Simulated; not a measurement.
# P2Sc2O6, a composed functional: a self-consistent calculation at fixed positions

Program: an electronic-structure code (development build), plane waves with its own PAW datasets. The cell is a known structure type with other elements put in, at an estimated volume. It was generated, and needn't be a real material.

## Input

Lengths are in Å, energies in eV and positions fractional. Keys for the starting density, mixing and convergence are left out.

```yaml
crystal:
  lattice:
    - [2.470246, 4.278592, 0.0]
    - [-2.470246, 4.278592, 0.0]
    - [0.0, -2.852395, 4.867197]
  atoms:
    - { symbol: P, position: [0.3386, 0.3386, 0.0158] }
    - { symbol: P, position: [0.6614, 0.6614, 0.9842] }
    - { symbol: Sc, position: [0.139, 0.139, 0.417] }
    - { symbol: Sc, position: [0.861, 0.861, 0.583] }
    - { symbol: O, position: [0.2987, 0.5477, 0.7821] }
    - { symbol: O, position: [0.9357, 0.2987, 0.7821] }
    - { symbol: O, position: [0.5477, 0.9357, 0.7821] }
    - { symbol: O, position: [0.7013, 0.4523, 0.2179] }
    - { symbol: O, position: [0.0643, 0.7013, 0.2179] }
    - { symbol: O, position: [0.4523, 0.0643, 0.2179] }
kpoints:
  mp_grid: { grid: [3, 3, 2], shift: [0, 0, 0] }
magnetization:
  spin_polarized: false
scf:
  occupations: { method: fermi_dirac }
hamiltonian:
  pseudopotentials: { kind: paw }
  xc: { preset: r2scan0, exx: 0.202 }
basis:
  ecutwfc: 500
```

## Result

The hybrid ran on the mesh above. Its free energy and density were then corrected to a 5×5×4 mesh, by adding the change that an r2SCAN run showed between the two meshes.

- Free energy: -9209.2020 eV per cell, -920.9202 eV per atom (its zero depends on the PAW datasets)
- Valence electrons: 68
- k-points at the start of the run: 10
- Spin: not polarised

Electrons near each atom are the smooth valence density's integral over a sphere (radii in Å: P 1.39, Sc 1.40, O 0.95). The spheres may overlap, only waves up to 11 Å⁻¹ are summed, and the values aren't ionic charges.

| Atom | Electrons |
|---|---|
| P 1 | 6.05 |
| P 2 | 6.05 |
| Sc 3 | 9.87 |
| Sc 4 | 9.87 |
| O 5 | 5.85 |
| O 6 | 5.85 |
| O 7 | 5.84 |
| O 8 | 5.85 |
| O 9 | 5.85 |
| O 10 | 5.84 |

Long-wave Fourier components of the smooth valence density, as its integral over the cell times exp(-iG·r), in electrons:

| h k l | d, Å | Re | Im |
|---|---|---|---|
| 0 0 1 | 4.867 | -1.99 | 0.00 |
| 1 0 0 | 4.106 | 3.70 | 0.00 |
| 0 1 0 | 4.106 | 3.70 | 0.00 |
| 1 1 -1 | 4.106 | 3.69 | 0.00 |
| 1 0 -1 | 3.691 | -7.83 | 0.00 |
| 0 1 -1 | 3.691 | -7.83 | 0.00 |
| 1 1 0 | 3.691 | -7.82 | 0.00 |
| 1 0 1 | 2.777 | -11.0 | 0.00 |
| 1 1 -2 | 2.777 | -11.0 | 0.00 |
| 0 1 1 | 2.777 | -11.0 | 0.00 |
| 2 1 -1 | 2.470 | 1.42 | 0.00 |
| 1 2 -1 | 2.470 | 1.43 | 0.00 |
| 1 -1 0 | 2.470 | 1.43 | 0.00 |
| 0 0 2 | 2.434 | -14.2 | 0.00 |

This state isn't known to be the ground state.
